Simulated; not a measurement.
# SbN2Th2, PBEsol: a self-consistent calculation at fixed positions

Program: an electronic-structure code (development build), plane waves with its own PAW datasets. The cell is a known structure type with other elements put in, then strained and with its atoms displaced. It was generated, and needn't be a real material.

## Input

Lengths are in Å, energies in eV and positions fractional. Keys for the starting density, mixing and convergence are left out.

```yaml
crystal:
  lattice:
    - [-0.0008, 4.00752, -0.083583]
    - [4.059486, -0.0008, 0.062423]
    - [1.925024, 2.143041, -7.256432]
  atoms:
    - { symbol: Sb, position: [0.994025, 0.023236, 0.980595] }
    - { symbol: "N", position: [0.22584, 0.715247, 0.524652] }
    - { symbol: "N", position: [0.765044, 0.240156, 0.493972] }
    - { symbol: Th, position: [0.324049, 0.346608, 0.292801] }
    - { symbol: Th, position: [0.686501, 0.629193, 0.704723] }
kpoints:
  mp_grid: { grid: [5, 5, 3], shift: [0.5, 0.5, 0.0] }
magnetization:
  spin_polarized: false
scf:
  occupations: { method: fermi_dirac }
  lower_state_search: "off"
hamiltonian:
  pseudopotentials: { kind: paw }
  xc: pbesol
basis:
  ecutwfc: 420
```

## Result

- Free energy: -33282.6981 eV per cell, -6656.5396 eV per atom (its zero depends on the PAW datasets)
- Energy extrapolated to zero smearing: -33282.6306 eV per cell
- Valence electrons: 49
- k-points at the start of the run: 38
- Spin: not polarised

Electrons near each atom are the smooth valence density's integral over a sphere (radii in Å: Sb 1.40, N 1.02, Th 1.40). The spheres may overlap, only waves up to 11 Å⁻¹ are summed, and the values aren't ionic charges.

| Atom | Electrons |
|---|---|
| Sb 1 | 13.14 |
| N 2 | 4.78 |
| N 3 | 4.74 |
| Th 4 | 8.50 |
| Th 5 | 8.62 |

Long-wave Fourier components of the smooth valence density, as its integral over the cell times exp(-iG·r), in electrons:

| h k l | d, Å | Re | Im |
|---|---|---|---|
| 0 0 1 | 7.239 | -1.41 | 2.20 |
| 0 1 0 | 3.938 | 2.62 | -2.22 |
| 1 0 1 | 3.901 | 1.56 | 1.93 |
| 0 1 1 | 3.878 | 3.96 | -0.88 |
| 1 0 0 | 3.821 | 6.97 | 0.64 |
| 0 0 2 | 3.619 | 8.76 | 1.41 |
| 0 1 -1 | 3.152 | 18.0 | -1.65 |
| 1 0 2 | 3.145 | 15.4 | 2.46 |
| 0 1 2 | 3.061 | 17.3 | 1.56 |
| 1 0 -1 | 3.023 | 15.0 | -1.17 |
| 1 1 1 | 2.851 | 8.73 | -0.27 |
| 1 -1 0 | 2.850 | 8.41 | 1.56 |
| 1 -1 1 | 2.698 | 13.7 | 1.38 |
| 1 1 2 | 2.660 | 13.5 | 1.37 |

This state isn't known to be the ground state.
